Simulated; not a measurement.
# Mg2Na2Ca2, PBE: a self-consistent calculation at fixed positions

Program: an electronic-structure code (development build), plane waves with its own PAW datasets. The cell is a known structure type with other elements put in, then strained and with its atoms displaced. It was generated, and needn't be a real material.

## Input

Lengths are in Å, energies in eV and positions fractional. Keys for the starting density, mixing and convergence are left out.

```yaml
crystal:
  lattice:
    - [4.60586, -0.043671, 0.048713]
    - [-0.043671, 4.539671, -0.058128]
    - [0.079985, -0.095443, 7.352495]
  atoms:
    - { symbol: Mg, position: [0.991554, 0.990746, 0.999767] }
    - { symbol: Mg, position: [0.503312, 0.496148, 0.004817] }
    - { symbol: Na, position: [0.486115, 0.007086, 0.639267] }
    - { symbol: Na, position: [0.000608, 0.496624, 0.354812] }
    - { symbol: Ca, position: [0.496014, 0.995633, 0.219927] }
    - { symbol: Ca, position: [1.7e-05, 0.499511, 0.764433] }
kpoints:
  mp_grid: { grid: [4, 4, 3], shift: [0.0, 0.0, 0.5] }
magnetization:
  spin_polarized: false
scf:
  occupations: { method: fermi_dirac }
  lower_state_search: "off"
hamiltonian:
  pseudopotentials: { kind: paw }
  xc: pbe
basis:
  ecutwfc: 420
```

## Result

- Free energy: -10451.0314 eV per cell, -1741.8386 eV per atom (its zero depends on the PAW datasets)
- Energy extrapolated to zero smearing: -10450.9670 eV per cell
- Valence electrons: 58
- k-points at the start of the run: 26
- Spin: not polarised

Electrons near each atom are the smooth valence density's integral over a sphere (radii in Å: Mg 1.40, Na 1.40, Ca 1.40). The spheres may overlap, only waves up to 11 Å⁻¹ are summed, and the values aren't ionic charges.

| Atom | Electrons |
|---|---|
| Mg 1 | 9.10 |
| Mg 2 | 9.11 |
| Na 3 | 8.34 |
| Na 4 | 8.34 |
| Ca 5 | 8.60 |
| Ca 6 | 8.55 |

Long-wave Fourier components of the smooth valence density, as its integral over the cell times exp(-iG·r), in electrons:

| h k l | d, Å | Re | Im |
|---|---|---|---|
| 0 0 1 | 7.349 | 10.5 | -0.35 |
| 1 0 0 | 4.604 | 0.01 | -0.26 |
| 0 1 0 | 4.538 | -0.01 | -0.03 |
| 1 0 1 | 3.939 | -0.16 | 3.16 |
| 0 1 -1 | 3.906 | 0.12 | 2.22 |
| 1 0 -1 | 3.865 | -0.77 | -1.10 |
| 0 1 1 | 3.818 | 0.75 | -0.88 |
| 0 0 2 | 3.675 | 0.03 | -1.77 |
| 1 -1 0 | 3.263 | -10.8 | -1.06 |
| 1 1 0 | 3.202 | -10.7 | 0.10 |
| 1 -1 1 | 3.019 | 21.5 | 0.01 |
| 1 -1 -1 | 2.946 | 19.8 | 0.20 |
| 1 1 -1 | 2.939 | 20.7 | 1.13 |
| 1 1 1 | 2.932 | 20.4 | 0.85 |

This state isn't known to be the ground state.
